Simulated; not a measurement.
# Co3SI, r2SCAN: a self-consistent calculation at fixed positions

Program: an electronic-structure code (development build), plane waves with its own PAW datasets. The cell is a known structure type with other elements put in, then strained and with its atoms displaced. It was generated, and needn't be a real material.

## Input

Lengths are in Å, energies in eV and positions fractional. Keys for the starting density, mixing and convergence are left out.

```yaml
crystal:
  lattice:
    - [4.474493, -0.010042, -0.007903]
    - [-0.010042, 4.556587, -0.000821]
    - [-0.007903, -0.000821, 4.556938]
  atoms:
    - { symbol: Co, position: [0.492804, 0.518586, 0.039724] }
    - { symbol: Co, position: [0.989856, 0.479597, 0.536326] }
    - { symbol: Co, position: [0.493456, 0.967726, 0.528341] }
    - { symbol: S, position: [0.525823, 0.502023, 0.439238] }
    - { symbol: I, position: [0.968827, 0.014497, 0.94463] }
kpoints:
  mp_grid: { grid: [4, 4, 4], shift: [0.5, 0.5, 0.5] }
magnetization:
  spin_polarized: false
scf:
  occupations: { method: gaussian, width: 0.0585 }
  lower_state_search: "off"
hamiltonian:
  pseudopotentials: { kind: paw }
  xc: r2scan
basis:
  ecutwfc: 500
```

## Result

- Free energy: -23823.1574 eV per cell, -4764.6315 eV per atom (its zero depends on the PAW datasets)
- Energy extrapolated to zero smearing: -23823.1470 eV per cell
- Valence electrons: 74
- k-points at the start of the run: 32
- Spin: not polarised

Electrons near each atom are the smooth valence density's integral over a sphere (radii in Å: Co 1.39, S 1.32, I 1.40). The spheres may overlap, only waves up to 11 Å⁻¹ are summed, and the values aren't ionic charges.

| Atom | Electrons |
|---|---|
| Co 1 | 16.90 |
| Co 2 | 16.51 |
| Co 3 | 16.43 |
| S 4 | 6.28 |
| I 5 | 14.97 |

Long-wave Fourier components of the smooth valence density, as its integral over the cell times exp(-iG·r), in electrons:

| h k l | d, Å | Re | Im |
|---|---|---|---|
| 0 0 1 | 4.557 | -6.03 | 5.16 |
| 0 1 0 | 4.557 | -5.86 | 1.68 |
| 1 0 0 | 4.474 | -5.90 | 2.91 |
| 0 1 -1 | 3.223 | -0.50 | -7.82 |
| 0 1 1 | 3.221 | 0.76 | 6.89 |
| 1 -1 0 | 3.200 | 0.01 | 7.62 |
| 1 0 -1 | 3.198 | 0.71 | -7.94 |
| 1 0 1 | 3.187 | -0.85 | 9.16 |
| 1 1 0 | 3.186 | 0.91 | -6.03 |
| 1 -1 -1 | 2.621 | 41.1 | 7.37 |
| 1 -1 1 | 2.616 | 39.1 | -3.67 |
| 1 1 -1 | 2.614 | 39.7 | 10.7 |
| 1 1 1 | 2.607 | 40.4 | 0.04 |
| 0 0 2 | 2.279 | 35.7 | -7.93 |

This state isn't known to be the ground state.
